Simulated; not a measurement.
# Pd3Ta, PBEsol +U with spin-orbit coupling: a self-consistent calculation at fixed positions

Program: an electronic-structure code (development build), plane waves with its own PAW datasets. The cell matches entry 1523443 of the Crystallography Open Database, at 1.041 times its volume per atom.

## Input

Lengths are in Å, energies in eV and positions fractional. Keys for the starting density, mixing and convergence are left out.

```yaml
crystal:
  lattice:
    - [0.0, 3.932539, 0.0]
    - [3.932539, 0.0, 0.0]
    - [1.966269, 1.966269, -4.043015]
  atoms:
    - { symbol: Pd, position: [0.75, 0.25, 0.5] }
    - { symbol: Pd, position: [0.25, 0.75, 0.5] }
    - { symbol: Ta, position: [0.0, 0.0, 0.0] }
    - { symbol: Pd, position: [0.5, 0.5, 0.0] }
kpoints:
  mp_grid: { grid: [5, 5, 5], shift: [0.0, 0.0, 0.0] }
magnetization:
  noncollinear: true
  spin_orbit: true
scf:
  occupations: { method: fermi_dirac }
hamiltonian:
  pseudopotentials: { kind: paw_fr }
  xc: pbesol
  hubbard:
    projectors: all-electron-ortho-atomic
    sites: [{ species: Ta, l: d, u_eff: 1.42 }]
basis:
  ecutwfc: 420
```

## Result

- Free energy: -30554.9942 eV per cell, -7638.7485 eV per atom (its zero depends on the PAW datasets)
- Energy extrapolated to zero smearing: -30554.9663 eV per cell
- Valence electrons: 67
- k-points at the start of the run: 18
- Spin: spinor wavefunctions, with every site's spin moment under 0.01 μB

Electrons near each atom are the smooth valence density's integral over a sphere (radii in Å: Pd 1.40, Ta 1.40). The spheres may overlap, only waves up to 11 Å⁻¹ are summed, and the values aren't ionic charges.

| Atom | Electrons |
|---|---|
| Pd 1 | 17.46 |
| Pd 2 | 17.46 |
| Ta 3 | 11.04 |
| Pd 4 | 17.48 |

Eigenvalues of the Hubbard occupation matrices (spin and orbital together):

- Ta 3 5d: 0.33 0.33 0.34 0.34 0.41 0.41 0.48 0.48 0.50 0.50

Long-wave Fourier components of the smooth valence density, as its integral over the cell times exp(-iG·r), in electrons:

| h k l | d, Å | Re | Im |
|---|---|---|---|
| 0 0 1 | 4.043 | -5.44 | 0.00 |
| 0 1 0 | 3.537 | -5.36 | 0.00 |
| 1 0 0 | 3.537 | -5.36 | 0.00 |
| 0 1 1 | 3.537 | -5.36 | 0.00 |
| 1 0 1 | 3.537 | -5.36 | 0.00 |
| 1 1 1 | 2.781 | -5.00 | 0.00 |
| 1 -1 0 | 2.781 | -5.00 | 0.00 |
| 1 1 0 | 2.291 | 30.9 | 0.00 |
| 1 -1 1 | 2.291 | 30.9 | 0.00 |
| 1 -1 -1 | 2.291 | 30.9 | 0.00 |
| 1 1 2 | 2.291 | 30.9 | 0.00 |
| 0 1 2 | 2.223 | -4.37 | 0.00 |
| 0 1 -1 | 2.223 | -4.37 | 0.00 |
| 1 0 2 | 2.223 | -4.37 | 0.00 |

This state isn't known to be the ground state.
